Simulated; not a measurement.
# InSbHo3, a composed functional: a self-consistent calculation at fixed positions

Program: an electronic-structure code (development build), plane waves with its own PAW datasets. The cell is a known structure type with other elements put in, at an estimated volume. It was generated, and needn't be a real material.

## Input

Lengths are in Å, energies in eV and positions fractional. Keys for the starting density, mixing and convergence are left out.

```yaml
crystal:
  lattice:
    - [4.992686, 0.0, 0.0]
    - [0.0, 4.992686, 0.0]
    - [0.0, 0.0, 4.992686]
  atoms:
    - { symbol: In, position: [0.0, 0.0, 0.0] }
    - { symbol: Sb, position: [0.5, 0.5, 0.5] }
    - { symbol: Ho, position: [0.5, 0.5, 0.0] }
    - { symbol: Ho, position: [0.0, 0.5, 0.5] }
    - { symbol: Ho, position: [0.5, 0.0, 0.5] }
kpoints:
  mp_grid: { grid: [2, 2, 2], shift: [0, 0, 0] }
magnetization:
  spin_polarized: false
scf:
  occupations: { method: fermi_dirac, width: 0.0478 }
hamiltonian:
  pseudopotentials: { kind: paw }
  xc:
    exchange: pbe
    correlation: pbe
    exx: { coeff: 0.454, omega: 0.189 }
basis:
  ecutwfc: 420
```

## Result

The hybrid ran on the mesh above. Its free energy and density were then corrected to a 4×4×4 mesh, by adding the change that a PBE run showed between the two meshes.

- Free energy: -46040.3195 eV per cell, -9208.0639 eV per atom (its zero depends on the PAW datasets)
- Valence electrons: 91
- Spin: not polarised

Electrons near each atom are the smooth valence density's integral over a sphere (radii in Å: In 1.40, Sb 1.40, Ho 1.40). The spheres may overlap, only waves up to 11 Å⁻¹ are summed, and the values aren't ionic charges.

| Atom | Electrons |
|---|---|
| In 1 | 11.43 |
| Sb 2 | 14.38 |
| Ho 3 | 19.08 |
| Ho 4 | 19.08 |
| Ho 5 | 19.08 |

Long-wave Fourier components of the smooth valence density, as its integral over the cell times exp(-iG·r), in electrons:

| h k l | d, Å | Re | Im |
|---|---|---|---|
| 0 0 1 | 4.993 | -19.1 | 0.00 |
| 0 1 0 | 4.993 | -19.1 | 0.00 |
| 1 0 0 | 4.993 | -19.1 | 0.00 |
| 0 1 1 | 3.530 | 4.08 | 0.00 |
| 0 1 -1 | 3.530 | 4.10 | 0.00 |
| 1 0 1 | 3.530 | 4.08 | 0.00 |
| 1 0 -1 | 3.530 | 4.10 | 0.00 |
| 1 1 0 | 3.530 | 4.08 | 0.00 |
| 1 -1 0 | 3.530 | 4.10 | 0.00 |
| 1 1 1 | 2.882 | 37.6 | 0.00 |
| 1 1 -1 | 2.882 | 37.6 | 0.00 |
| 1 -1 1 | 2.882 | 37.6 | 0.00 |
| 1 -1 -1 | 2.882 | 37.6 | 0.00 |
| 0 0 2 | 2.496 | 48.4 | 0.00 |

This state isn't known to be the ground state.
